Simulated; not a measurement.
# Zn2Sb2N4H8, PBE: a self-consistent calculation at fixed positions

Program: an electronic-structure code (development build), plane waves with its own PAW datasets. The cell is a known structure type with other elements put in, then strained and with its atoms displaced. It was generated, and needn't be a real material.

## Input

Lengths are in Å, energies in eV and positions fractional. Keys for the starting density, mixing and convergence are left out.

```yaml
crystal:
  lattice:
    - [4.053917, -0.08276, 0.027648]
    - [-0.13536, 6.615405, 0.10575]
    - [-1.040973, 0.132696, 7.129832]
  atoms:
    - { symbol: Zn, position: [0.755625, 0.951365, 0.548025] }
    - { symbol: Zn, position: [0.238682, 0.458276, 0.455339] }
    - { symbol: Sb, position: [0.805358, 0.33656, 0.628345] }
    - { symbol: Sb, position: [0.200134, 0.825941, 0.355205] }
    - { symbol: "N", position: [0.819882, 0.831668, 0.815325] }
    - { symbol: "N", position: [0.176332, 0.344539, 0.193343] }
    - { symbol: H, position: [0.817187, 0.68281, 0.797776] }
    - { symbol: H, position: [0.199741, 0.196272, 0.185848] }
    - { symbol: H, position: [0.065522, 0.860597, 0.885413] }
    - { symbol: H, position: [0.947376, 0.358123, 0.119593] }
    - { symbol: "N", position: [0.602524, 0.905783, 0.931217] }
    - { symbol: "N", position: [0.39166, 0.398624, 0.069656] }
    - { symbol: H, position: [0.602568, 0.031319, 0.91573] }
    - { symbol: H, position: [0.399719, 0.537878, 0.095959] }
    - { symbol: H, position: [0.766202, 0.884706, 0.059582] }
    - { symbol: H, position: [0.236936, 0.390216, 0.952302] }
kpoints:
  mp_grid: { grid: [5, 3, 3], shift: [0.0, 0.0, 0.5] }
magnetization:
  spin_polarized: false
scf:
  occupations: { method: fermi_dirac }
  lower_state_search: "off"
hamiltonian:
  pseudopotentials: { kind: paw }
  xc: pbe
basis:
  ecutwfc: 420
```

## Result

- Free energy: -21266.7348 eV per cell, -1329.1709 eV per atom (its zero depends on the PAW datasets)
- Energy extrapolated to zero smearing: -21266.6479 eV per cell
- Valence electrons: 82
- k-points at the start of the run: 23
- Spin: not polarised

Electrons near each atom are the smooth valence density's integral over a sphere (radii in Å: Zn 1.40, Sb 1.40, N 1.02, H 0.66). The spheres may overlap, only waves up to 11 Å⁻¹ are summed, and the values aren't ionic charges.

| Atom | Electrons |
|---|---|
| Zn 1 | 11.45 |
| Zn 2 | 11.64 |
| Sb 3 | 13.25 |
| Sb 4 | 13.21 |
| N 5 | 5.58 |
| N 6 | 5.75 |
| H 7 | 1.01 |
| H 8 | 1.03 |
| H 9 | 0.88 |
| H 10 | 0.99 |
| N 11 | 5.69 |
| N 12 | 5.77 |
| H 13 | 1.40 |
| H 14 | 1.13 |
| H 15 | 0.89 |
| H 16 | 1.05 |

Long-wave Fourier components of the smooth valence density, as its integral over the cell times exp(-iG·r), in electrons:

| h k l | d, Å | Re | Im |
|---|---|---|---|
| 0 0 1 | 7.134 | -21.9 | -0.91 |
| 0 1 0 | 6.609 | -1.18 | 0.93 |
| 0 1 1 | 4.927 | 4.92 | 4.77 |
| 0 1 -1 | 4.773 | -2.41 | -4.24 |
| 1 0 0 | 4.013 | 5.97 | -0.25 |
| 1 0 -1 | 3.722 | 19.9 | -0.52 |
| 0 0 2 | 3.567 | 12.7 | -0.58 |
| 1 -1 0 | 3.486 | -2.76 | 16.6 |
| 1 1 0 | 3.377 | 0.70 | 16.0 |
| 1 -1 -1 | 3.315 | 12.7 | -3.57 |
| 1 0 1 | 3.310 | -36.3 | -0.72 |
| 0 2 0 | 3.304 | 4.26 | 40.4 |
| 0 1 2 | 3.182 | -22.0 | 6.29 |
| 1 1 -1 | 3.176 | -11.8 | -0.78 |

This state isn't known to be the ground state.
